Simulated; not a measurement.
# O6Tb2H6, PBE: a self-consistent calculation at fixed positions

Program: an electronic-structure code (development build), plane waves with its own PAW datasets. The cell is a slab in vacuum. It was generated, and needn't be a real material.

## Input

Lengths are in Å, energies in eV and positions fractional. Keys for the starting density, mixing and convergence are left out.

```yaml
crystal:
  lattice:
    - [6.329495, 0.0, 0.0]
    - [-3.165611, 5.486612, 0.0]
    - [0.0, 0.0, 11.863551]
  atoms:
    - { symbol: O, position: [0.395697, 0.312363, 0.230847] }
    - { symbol: O, position: [0.084312, 0.395276, 0.07689] }
    - { symbol: O, position: [0.692527, 0.089544, 0.230554] }
    - { symbol: O, position: [0.607689, 0.692525, 0.076667] }
    - { symbol: O, position: [0.917095, 0.604938, 0.228288] }
    - { symbol: O, position: [0.312301, 0.91701, 0.075041] }
    - { symbol: Tb, position: [0.333518, 0.663795, 0.229506] }
    - { symbol: Tb, position: [0.667563, 0.333872, 0.07463] }
    - { symbol: H, position: [0.277411, 0.143833, 0.228538] }
    - { symbol: H, position: [0.133039, 0.277626, 0.077412] }
    - { symbol: H, position: [0.854729, 0.132894, 0.228264] }
    - { symbol: H, position: [0.729046, 0.861329, 0.076888] }
    - { symbol: H, position: [0.864189, 0.724342, 0.228809] }
    - { symbol: H, position: [0.144117, 0.86873, 0.076872] }
kpoints:
  mp_grid: { grid: [4, 4, 1], shift: [0.0, 0.5, 0.0] }
magnetization:
  spin_polarized: false
scf:
  occupations: { method: fermi_dirac }
  lower_state_search: "off"
hamiltonian:
  pseudopotentials: { kind: paw }
  xc: pbe
basis:
  ecutwfc: 420
```

## Result

- Free energy: -23382.4847 eV per cell, -1670.1775 eV per atom (its zero depends on the PAW datasets)
- Energy extrapolated to zero smearing: -23381.6712 eV per cell
- Valence electrons: 80
- k-points at the start of the run: 8
- Spin: not polarised

Electrons near each atom are the smooth valence density's integral over a sphere (radii in Å: O 0.95, Tb 1.40, H 0.66). The spheres may overlap, only waves up to 11 Å⁻¹ are summed, and the values aren't ionic charges.

| Atom | Electrons |
|---|---|
| O 1 | 5.79 |
| O 2 | 5.81 |
| O 3 | 5.82 |
| O 4 | 5.79 |
| O 5 | 5.77 |
| O 6 | 5.79 |
| Tb 7 | 16.66 |
| Tb 8 | 16.66 |
| H 9 | 1.11 |
| H 10 | 1.14 |
| H 11 | 1.19 |
| H 12 | 1.09 |
| H 13 | 1.06 |
| H 14 | 1.11 |

Long-wave Fourier components of the smooth valence density, as its integral over the cell times exp(-iG·r), in electrons:

| h k l | d, Å | Re | Im |
|---|---|---|---|
| 0 0 1 | 11.864 | 39.5 | -56.3 |
| 0 0 2 | 5.932 | -13.8 | -38.1 |
| 0 1 0 | 5.487 | -17.7 | -0.27 |
| 1 -1 0 | 5.483 | -17.3 | 0.19 |
| 1 0 0 | 5.482 | -17.3 | 0.18 |
| 0 1 1 | 4.980 | -4.68 | 6.74 |
| 0 1 -1 | 4.980 | -12.6 | -18.6 |
| 1 -1 1 | 4.977 | -4.25 | 6.08 |
| 1 -1 -1 | 4.977 | -13.2 | -18.1 |
| 1 0 1 | 4.977 | -12.6 | 18.2 |
| 1 0 -1 | 4.977 | -4.37 | -6.01 |
| 0 1 2 | 4.028 | -0.45 | -2.57 |
| 0 1 -2 | 4.028 | 7.29 | -19.6 |
| 1 -1 2 | 4.026 | -1.20 | -3.29 |

This state isn't known to be the ground state.
